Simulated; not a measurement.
# Na2Te, r2SCAN: a self-consistent calculation at fixed positions

Program: an electronic-structure code (development build), plane waves with its own PAW datasets. The cell matches entry 1538741 of the Crystallography Open Database, at 0.968 times its volume per atom.

## Input

Lengths are in Å, energies in eV and positions fractional. Keys for the starting density, mixing and convergence are left out.

```yaml
crystal:
  lattice:
    - [0.0, 3.625997, 3.625997]
    - [3.625997, 0.0, 3.625997]
    - [3.625997, 3.625997, 0.0]
  atoms:
    - { symbol: Na, position: [0.25, 0.25, 0.25] }
    - { symbol: Na, position: [0.75, 0.75, 0.75] }
    - { symbol: Te, position: [0.0, 0.0, 0.0] }
kpoints:
  mp_grid: { grid: [4, 4, 4], shift: [0.0, 0.0, 0.0] }
magnetization:
  spin_polarized: false
scf:
  occupations: { method: cold, width: 0.19 }
  lower_state_search: "off"
hamiltonian:
  pseudopotentials: { kind: paw }
  xc: r2scan
basis:
  ecutwfc: 500
```

## Result

- Free energy: -9975.4289 eV per cell, -3325.1430 eV per atom (its zero depends on the PAW datasets)
- Energy extrapolated to zero smearing: -9975.4289 eV per cell
- Valence electrons: 34
- k-points at the start of the run: 8
- Spin: not polarised

Electrons near each atom are the smooth valence density's integral over a sphere (radii in Å: Na 1.40, Te 1.40). The spheres may overlap, only waves up to 11 Å⁻¹ are summed, and the values aren't ionic charges.

| Atom | Electrons |
|---|---|
| Na 1 | 8.24 |
| Na 2 | 8.24 |
| Te 3 | 14.21 |

Long-wave Fourier components of the smooth valence density, as its integral over the cell times exp(-iG·r), in electrons:

| h k l | d, Å | Re | Im |
|---|---|---|---|
| 0 0 1 | 4.187 | 12.1 | 0.00 |
| 0 1 0 | 4.187 | 12.1 | 0.00 |
| 1 0 0 | 4.187 | 12.1 | 0.00 |
| 1 1 1 | 4.187 | 12.1 | 0.00 |
| 0 1 1 | 3.626 | -3.25 | 0.00 |
| 1 0 1 | 3.626 | -3.25 | 0.00 |
| 1 1 0 | 3.626 | -3.25 | 0.00 |
| 0 1 -1 | 2.564 | 20.4 | 0.00 |
| 1 0 -1 | 2.564 | 20.4 | 0.00 |
| 1 1 2 | 2.564 | 20.4 | 0.00 |
| 1 2 1 | 2.564 | 20.4 | 0.00 |
| 1 -1 0 | 2.564 | 20.4 | 0.00 |
| 2 1 1 | 2.564 | 20.4 | 0.00 |
| 0 1 2 | 2.187 | 6.60 | 0.00 |

This state isn't known to be the ground state.
